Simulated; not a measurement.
# Na2Br11Y2Cs4, a composed functional: a self-consistent calculation at fixed positions

Program: an electronic-structure code (development build), plane waves with its own PAW datasets. The cell is a crystal's, with a point defect. It was generated, and needn't be a real material.

## Input

Lengths are in Å, energies in eV and positions fractional. Keys for the starting density, mixing and convergence are left out.

```yaml
crystal:
  lattice:
    - [-5.677446, 0.044868, 5.650632]
    - [5.68469, -0.092269, 5.657876]
    - [-0.137137, 11.588219, -0.047402]
  atoms:
    - { symbol: Na, position: [0.004048, 0.013587, 0.497071] }
    - { symbol: Na, position: [0.51957, 0.509506, 0.987208] }
    - { symbol: Br, position: [0.247701, 0.764398, 0.50258] }
    - { symbol: Br, position: [0.765842, 0.241873, 0.998158] }
    - { symbol: Br, position: [0.014522, 0.989434, 0.24757] }
    - { symbol: Br, position: [0.475749, 0.512904, 0.74924] }
    - { symbol: Br, position: [0.250059, 0.768929, 0.01171] }
    - { symbol: Br, position: [0.739958, 0.269602, 0.493787] }
    - { symbol: Br, position: [3.5e-05, 0.005267, 0.74606] }
    - { symbol: Br, position: [0.48877, 0.494467, 0.256578] }
    - { symbol: Br, position: [0.275822, 0.265739, 0.003205] }
    - { symbol: Br, position: [0.255968, 0.265517, 0.503412] }
    - { symbol: Br, position: [0.753877, 0.758391, 0.002034] }
    - { symbol: "Y", position: [0.989876, 0.977706, 0.992006] }
    - { symbol: "Y", position: [0.513558, 0.487351, 0.490357] }
    - { symbol: Cs, position: [0.004951, 0.490524, 0.258993] }
    - { symbol: Cs, position: [0.492465, 0.009073, 0.749021] }
    - { symbol: Cs, position: [0.008893, 0.493139, 0.755584] }
    - { symbol: Cs, position: [0.485456, 0.998137, 0.244884] }
kpoints:
  mp_grid: { grid: [3, 3, 2], shift: [0.0, 0.0, 0.5] }
magnetization:
  spin_polarized: false
scf:
  occupations: { method: fermi_dirac }
  lower_state_search: "off"
hamiltonian:
  pseudopotentials: { kind: paw }
  xc: { exchange: r2scan, correlation: pbesol }
basis:
  ecutwfc: 500
```

## Result

- Free energy: -64325.9851 eV per cell, -3385.5782 eV per atom (its zero depends on the PAW datasets)
- Energy extrapolated to zero smearing: -64325.9177 eV per cell
- Valence electrons: 153
- k-points at the start of the run: 9
- Spin: not polarised

Electrons near each atom are the smooth valence density's integral over a sphere (radii in Å: Na 1.40, Br 1.40, Y 1.40, Cs 1.40). The spheres may overlap, only waves up to 11 Å⁻¹ are summed, and the values aren't ionic charges.

| Atom | Electrons |
|---|---|
| Na 1 | 8.23 |
| Na 2 | 8.27 |
| Br 3 | 6.13 |
| Br 4 | 6.16 |
| Br 5 | 6.14 |
| Br 6 | 6.14 |
| Br 7 | 6.18 |
| Br 8 | 6.22 |
| Br 9 | 6.14 |
| Br 10 | 6.16 |
| Br 11 | 6.13 |
| Br 12 | 6.18 |
| Br 13 | 6.21 |
| Y 14 | 8.73 |
| Y 15 | 8.78 |
| Cs 16 | 6.67 |
| Cs 17 | 6.67 |
| Cs 18 | 6.67 |
| Cs 19 | 6.67 |

Long-wave Fourier components of the smooth valence density, as its integral over the cell times exp(-iG·r), in electrons:

| h k l | d, Å | Re | Im |
|---|---|---|---|
| 0 0 1 | 11.585 | 6.24 | -0.20 |
| 0 1 0 | 8.019 | -0.14 | -6.44 |
| 1 0 0 | 8.010 | -0.69 | -7.84 |
| 0 1 -1 | 6.665 | 3.13 | 8.62 |
| 1 0 1 | 6.623 | 1.32 | 7.16 |
| 1 0 -1 | 6.555 | 1.97 | 6.75 |
| 0 1 1 | 6.524 | 3.74 | 8.72 |
| 0 0 2 | 5.793 | 24.0 | 3.03 |
| 1 -1 0 | 5.680 | 24.2 | -2.54 |
| 1 1 0 | 5.654 | 35.0 | 0.24 |
| 1 -1 1 | 5.149 | 2.86 | 1.68 |
| 1 1 -1 | 5.098 | -5.02 | 2.07 |
| 1 1 1 | 5.065 | -6.36 | 2.02 |
| 1 -1 -1 | 5.052 | 6.94 | 0.19 |

This state isn't known to be the ground state.
